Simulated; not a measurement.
# Sr2PdO3, BLYP: a self-consistent calculation at fixed positions

Program: an electronic-structure code (development build), plane waves with its own PAW datasets. The cell matches entry 1008073 of the Crystallography Open Database, at 0.969 times its volume per atom.

## Input

Lengths are in Å, energies in eV and positions fractional. Keys for the starting density, mixing and convergence are left out.

```yaml
crystal:
  lattice:
    - [-1.96408528, 1.75332953, 6.35235643]
    - [1.96408528, -1.75332953, 6.35235643]
    - [1.96408528, 1.75332953, -6.35235643]
  atoms:
    - { symbol: Sr, position: [0.355, 0.355, 0.0] }
    - { symbol: Sr, position: [0.645, 0.645, 0.0] }
    - { symbol: Pd, position: [0.0, 0.0, 0.0] }
    - { symbol: O, position: [0.0, 0.5, 0.5] }
    - { symbol: O, position: [0.16, 0.16, 0.0] }
    - { symbol: O, position: [0.84, 0.84, 0.0] }
kpoints:
  mp_grid: { grid: [5, 5, 7], shift: [0.5, 0.0, 0.5] }
magnetization:
  spin_polarized: false
scf:
  occupations: { method: fermi_dirac }
  lower_state_search: "off"
hamiltonian:
  pseudopotentials: { kind: paw }
  xc: blyp
basis:
  ecutwfc: 420
```

## Result

- Free energy: -15814.1705 eV per cell, -2635.6951 eV per atom (its zero depends on the PAW datasets)
- Energy extrapolated to zero smearing: -15814.1648 eV per cell
- Valence electrons: 56
- k-points at the start of the run: 88
- Spin: not polarised

Electrons near each atom are the smooth valence density's integral over a sphere (radii in Å: Sr 1.40, Pd 1.40, O 0.95). The spheres may overlap, only waves up to 11 Å⁻¹ are summed, and the values aren't ionic charges.

| Atom | Electrons |
|---|---|
| Sr 1 | 8.16 |
| Sr 2 | 8.16 |
| Pd 3 | 17.79 |
| O 4 | 5.79 |
| O 5 | 5.66 |
| O 6 | 5.66 |

Long-wave Fourier components of the smooth valence density, as its integral over the cell times exp(-iG·r), in electrons:

| h k l | d, Å | Re | Im |
|---|---|---|---|
| 1 1 -1 | 6.352 | 12.9 | 0.00 |
| 0 1 0 | 3.753 | 6.59 | 0.00 |
| 1 0 -1 | 3.753 | 6.59 | 0.00 |
| 0 1 -1 | 3.380 | 16.0 | 0.00 |
| 1 0 0 | 3.380 | 16.0 | 0.00 |
| 2 2 -2 | 3.176 | 1.96 | 0.00 |
| 2 1 -2 | 2.880 | 6.18 | 0.00 |
| 1 2 -1 | 2.880 | 6.18 | 0.00 |
| 1 2 -2 | 2.701 | 13.8 | 0.00 |
| 2 1 -1 | 2.701 | 13.8 | 0.00 |
| 0 0 1 | 2.616 | 22.1 | 0.00 |
| 1 -1 0 | 2.616 | 22.1 | 0.00 |
| 1 1 0 | 2.419 | 0.60 | 0.00 |
| 1 1 -2 | 2.419 | 0.60 | 0.00 |

This state isn't known to be the ground state.
